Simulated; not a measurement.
# SbNiTb, r2SCAN +U: a self-consistent calculation at fixed positions

Program: an electronic-structure code (development build), plane waves with its own PAW datasets. The cell is strained, with displaced atoms. It was generated, and needn't be a real material.

## Input

Lengths are in Å, energies in eV and positions fractional. Keys for the starting density, mixing and convergence are left out.

```yaml
crystal:
  lattice:
    - [0.024535, 3.212923, 3.153476]
    - [3.177129, 0.020606, 3.157405]
    - [3.180217, 3.219941, 0.017517]
  atoms:
    - { symbol: Sb, position: [0.03602, 0.998069, 0.905991] }
    - { symbol: Ni, position: [0.314163, 0.183604, 0.26813], spin: 2.0 }
    - { symbol: Tb, position: [0.633363, 0.483107, 0.270762], spin: 6.0 }
kpoints:
  mp_grid: { grid: [5, 5, 5], shift: [0.0, 0.5, 0.0] }
magnetization:
  spin_polarized: true
scf:
  occupations: { method: fermi_dirac }
hamiltonian:
  pseudopotentials: { kind: paw }
  xc: r2scan
  hubbard:
    projectors: all-electron-ortho-atomic
    sites:
      - { species: Ni, l: d, u_eff: 1.71 }
      - { species: Tb, l: f, u_eff: 7.3 }
basis:
  ecutwfc: 500
```

## Result

- Free energy: -22301.4219 eV per cell, -7433.8073 eV per atom (its zero depends on the PAW datasets)
- Energy extrapolated to zero smearing: -22301.4161 eV per cell
- Valence electrons: 52
- k-points at the start of the run: 63
- Spin: collinear
- Total spin moment of the cell: about 6.0 μB

Electrons near each atom are the smooth valence density's integral over a sphere (radii in Å: Sb 1.40, Ni 1.38, Tb 1.40). The spheres may overlap, only waves up to 11 Å⁻¹ are summed, and the values aren't ionic charges. The spin moments are the program's own, from other spheres that don't overlap.

| Atom | Electrons | Spin moment, μB |
|---|---|---|
| Sb 1 | 13.45 | -0.03 |
| Ni 2 | 18.03 | -0.12 |
| Tb 3 | 16.96 | 6.01 |

Long-wave Fourier components of the smooth valence density, as its integral over the cell times exp(-iG·r), in electrons:

| h k l | d, Å | Re | Im |
|---|---|---|---|
| 1 1 1 | 3.688 | 1.18 | 10.1 |
| 0 0 1 | 3.660 | 5.18 | -22.2 |
| 0 1 0 | 3.656 | 3.30 | -14.9 |
| 1 0 0 | 3.650 | -4.53 | -6.26 |
| 1 0 1 | 3.206 | 6.48 | 17.2 |
| 0 1 1 | 3.166 | -5.49 | 13.0 |
| 1 1 0 | 3.147 | 3.88 | -10.1 |
| 1 1 2 | 2.263 | 10.3 | 10.4 |
| 2 1 1 | 2.251 | 25.3 | -5.71 |
| 1 -1 0 | 2.243 | 19.4 | -17.0 |
| 0 1 -1 | 2.241 | 17.5 | -6.34 |
| 1 2 1 | 2.240 | 22.9 | 12.3 |
| 1 0 -1 | 2.224 | 9.86 | -14.6 |
| 2 1 2 | 1.936 | -3.72 | -11.6 |

This state isn't known to be the ground state. An open f shell has many self-consistent states, and a run often ends in a higher one.
